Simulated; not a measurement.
# CCl4, BLYP: a self-consistent calculation at fixed positions

Program: an electronic-structure code (development build), plane waves with its own PAW datasets. The system is an isolated atom, molecule or cluster in a periodic box.

## Input

Lengths are in Å, energies in eV and positions fractional. Keys for the starting density, mixing and convergence are left out.

```yaml
crystal:
  lattice:
    - [9.559821, 0.0, 0.0]
    - [0.0, 9.545922, 0.0]
    - [0.0, 0.0, 9.757342]
  atoms:
    - { symbol: C, position: [0.462550838, 0.478876313, 0.491283327] }
    - { symbol: Cl, position: [0.375948622, 0.382825537, 0.361560485] }
    - { symbol: Cl, position: [0.369030893, 0.630431799, 0.530627879] }
    - { symbol: Cl, position: [0.630969107, 0.526282217, 0.426433517] }
    - { symbol: Cl, position: [0.48030766, 0.369568201, 0.638439515] }
kpoints:
  mp_grid: { grid: [1, 1, 1], shift: [0.0, 0.0, 0.0] }
magnetization:
  spin_polarized: false
scf:
  occupations: { method: fermi_dirac }
  lower_state_search: "off"
hamiltonian:
  pseudopotentials: { kind: paw }
  xc: blyp
basis:
  ecutwfc: 420
```

## Result

- Free energy: -4590.6104 eV per cell, -918.1221 eV per atom (its zero depends on the PAW datasets)
- Energy extrapolated to zero smearing: -4590.6104 eV per cell
- Valence electrons: 32
- k-points at the start of the run: 1
- Spin: not polarised

Electrons near each atom are the smooth valence density's integral over a sphere (radii in Å: C 1.06, Cl 1.28). The spheres may overlap, only waves up to 11 Å⁻¹ are summed, and the values aren't ionic charges.

| Atom | Electrons |
|---|---|
| C 1 | 4.18 |
| Cl 2 | 6.33 |
| Cl 3 | 6.35 |
| Cl 4 | 6.31 |
| Cl 5 | 6.31 |

Long-wave Fourier components of the smooth valence density, as its integral over the cell times exp(-iG·r), in electrons:

| h k l | d, Å | Re | Im |
|---|---|---|---|
| 0 0 1 | 9.757 | -24.4 | -1.87 |
| 1 0 0 | 9.560 | -23.6 | -6.21 |
| 0 1 0 | 9.546 | -23.8 | -3.79 |
| 1 0 1 | 6.829 | 17.9 | 4.38 |
| 1 0 -1 | 6.829 | 17.7 | 4.44 |
| 0 1 1 | 6.824 | 18.3 | 3.07 |
| 0 1 -1 | 6.824 | 18.6 | -1.55 |
| 1 1 0 | 6.755 | 16.5 | 7.14 |
| 1 -1 0 | 6.755 | 18.5 | -0.87 |
| 1 1 1 | 5.554 | -14.8 | -1.80 |
| 1 1 -1 | 5.554 | -12.4 | -5.33 |
| 1 -1 1 | 5.554 | -12.9 | -3.79 |
| 1 -1 -1 | 5.554 | -13.6 | 2.61 |
| 0 0 2 | 4.879 | 9.37 | 2.57 |

This state isn't known to be the ground state.
